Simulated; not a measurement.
# F, r2SCAN: a self-consistent calculation at fixed positions

Program: an electronic-structure code (development build), plane waves with its own PAW datasets. The system is an isolated atom, molecule or cluster in a periodic box.

## Input

Lengths are in Å, energies in eV and positions fractional. Keys for the starting density, mixing and convergence are left out.

```yaml
crystal:
  lattice:
    - [8.605514, 0.0, 0.0]
    - [0.0, 8.605514, 0.0]
    - [0.0, 0.0, 8.605514]
  atoms:
    - { symbol: F, position: [0.5, 0.5, 0.5], spin: 1.0 }
kpoints:
  mp_grid: { grid: [1, 1, 1], shift: [0.0, 0.0, 0.0] }
magnetization:
  spin_polarized: true
scf:
  occupations: { method: fermi_dirac, width: 0.054 }
hamiltonian:
  pseudopotentials: { kind: paw }
  xc: r2scan
basis:
  ecutwfc: 500
```

## Result

- Free energy: -805.9770 eV per cell, -805.9770 eV per atom (its zero depends on the PAW datasets)
- Energy extrapolated to zero smearing: -805.9770 eV per cell
- Valence electrons: 7
- k-points at the start of the run: 1 (the crystal's symmetry wasn't imposed)
- Spin: collinear
- Total spin moment of the cell: about 1.0 μB

Electrons near each atom are the smooth valence density's integral over a sphere (radii in Å: F 0.96). The spheres may overlap, only waves up to 11 Å⁻¹ are summed, and the values aren't ionic charges. The spin moments are the program's own, from other spheres that don't overlap.

| Atom | Electrons | Spin moment, μB |
|---|---|---|
| F 1 | 6.26 | 1.00 |

Long-wave Fourier components of the smooth valence density, as its integral over the cell times exp(-iG·r), in electrons:

| h k l | d, Å | Re | Im |
|---|---|---|---|
| 0 0 1 | 8.605 | -6.76 | 0.00 |
| 0 1 0 | 8.605 | -6.76 | 0.00 |
| 1 0 0 | 8.605 | -6.73 | 0.00 |
| 0 1 1 | 6.085 | 6.48 | 0.00 |
| 0 1 -1 | 6.085 | 6.57 | 0.00 |
| 1 0 1 | 6.085 | 6.50 | 0.00 |
| 1 0 -1 | 6.085 | 6.50 | 0.00 |
| 1 1 0 | 6.085 | 6.50 | 0.00 |
| 1 -1 0 | 6.085 | 6.50 | 0.00 |
| 1 1 1 | 4.968 | -6.24 | 0.00 |
| 1 1 -1 | 4.968 | -6.32 | 0.00 |
| 1 -1 1 | 4.968 | -6.32 | 0.00 |
| 1 -1 -1 | 4.968 | -6.24 | 0.00 |
| 0 0 2 | 4.303 | 6.09 | 0.00 |

This state isn't known to be the ground state.
